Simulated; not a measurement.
# In2Er4Ge4, a composed functional: a self-consistent calculation at fixed positions

Program: an electronic-structure code (development build), plane waves with its own PAW datasets. The cell is a known structure type with other elements put in, at an estimated volume. It was generated, and needn't be a real material.

## Input

Lengths are in Å, energies in eV and positions fractional. Keys for the starting density, mixing and convergence are left out.

```yaml
crystal:
  lattice:
    - [7.25871263, 0.0, 0.0]
    - [0.0, 7.25871263, 0.0]
    - [0.0, 0.0, 4.20473677]
  atoms:
    - { symbol: In, position: [0.0, 0.0, 0.0] }
    - { symbol: In, position: [0.5, 0.5, 0.0] }
    - { symbol: Er, position: [0.17965, 0.67965, 0.5] }
    - { symbol: Er, position: [0.32035, 0.17965, 0.5] }
    - { symbol: Er, position: [0.82035, 0.32035, 0.5] }
    - { symbol: Er, position: [0.67965, 0.82035, 0.5] }
    - { symbol: Ge, position: [0.38192, 0.88192, 0.0] }
    - { symbol: Ge, position: [0.11808, 0.38192, 0.0] }
    - { symbol: Ge, position: [0.61808, 0.11808, 0.0] }
    - { symbol: Ge, position: [0.88192, 0.61808, 0.0] }
kpoints:
  mp_grid: { grid: [3, 3, 4], shift: [0.0, 0.0, 0.0] }
magnetization:
  spin_polarized: false
scf:
  occupations: { method: fermi_dirac }
  lower_state_search: "off"
hamiltonian:
  pseudopotentials: { kind: paw }
  xc: { exchange: { pbe: 0.68, rpbe: 0.32 }, correlation: lda }
basis:
  ecutwfc: 420
```

## Result

- Free energy: -77322.9841 eV per cell, -7732.2984 eV per atom (its zero depends on the PAW datasets)
- Energy extrapolated to zero smearing: -77321.9200 eV per cell
- Valence electrons: 170
- k-points at the start of the run: 9
- Spin: not polarised

Electrons near each atom are the smooth valence density's integral over a sphere (radii in Å: In 1.40, Er 1.40, Ge 1.40). The spheres may overlap, only waves up to 11 Å⁻¹ are summed, and the values aren't ionic charges.

| Atom | Electrons |
|---|---|
| In 1 | 11.49 |
| In 2 | 11.49 |
| Er 3 | 20.09 |
| Er 4 | 20.09 |
| Er 5 | 20.09 |
| Er 6 | 20.09 |
| Ge 7 | 13.23 |
| Ge 8 | 13.23 |
| Ge 9 | 13.23 |
| Ge 10 | 13.23 |

Long-wave Fourier components of the smooth valence density, as its integral over the cell times exp(-iG·r), in electrons:

| h k l | d, Å | Re | Im |
|---|---|---|---|
| 1 1 0 | 5.133 | -19.0 | 0.00 |
| 1 -1 0 | 5.133 | -19.0 | 0.00 |
| 0 0 1 | 4.205 | -4.78 | 0.00 |
| 0 2 0 | 3.629 | -19.9 | 0.00 |
| 2 0 0 | 3.629 | -19.9 | 0.00 |
| 1 1 1 | 3.253 | 5.32 | 0.00 |
| 1 1 -1 | 3.253 | 5.32 | 0.00 |
| 1 -1 1 | 3.253 | 5.32 | 0.00 |
| 1 -1 -1 | 3.253 | 5.32 | 0.00 |
| 1 2 0 | 3.246 | -15.2 | 0.00 |
| 1 -2 0 | 3.246 | 15.2 | 0.00 |
| 2 1 0 | 3.246 | 15.2 | 0.00 |
| 2 -1 0 | 3.246 | -15.2 | 0.00 |
| 0 2 1 | 2.747 | 52.0 | 0.00 |

This state isn't known to be the ground state.
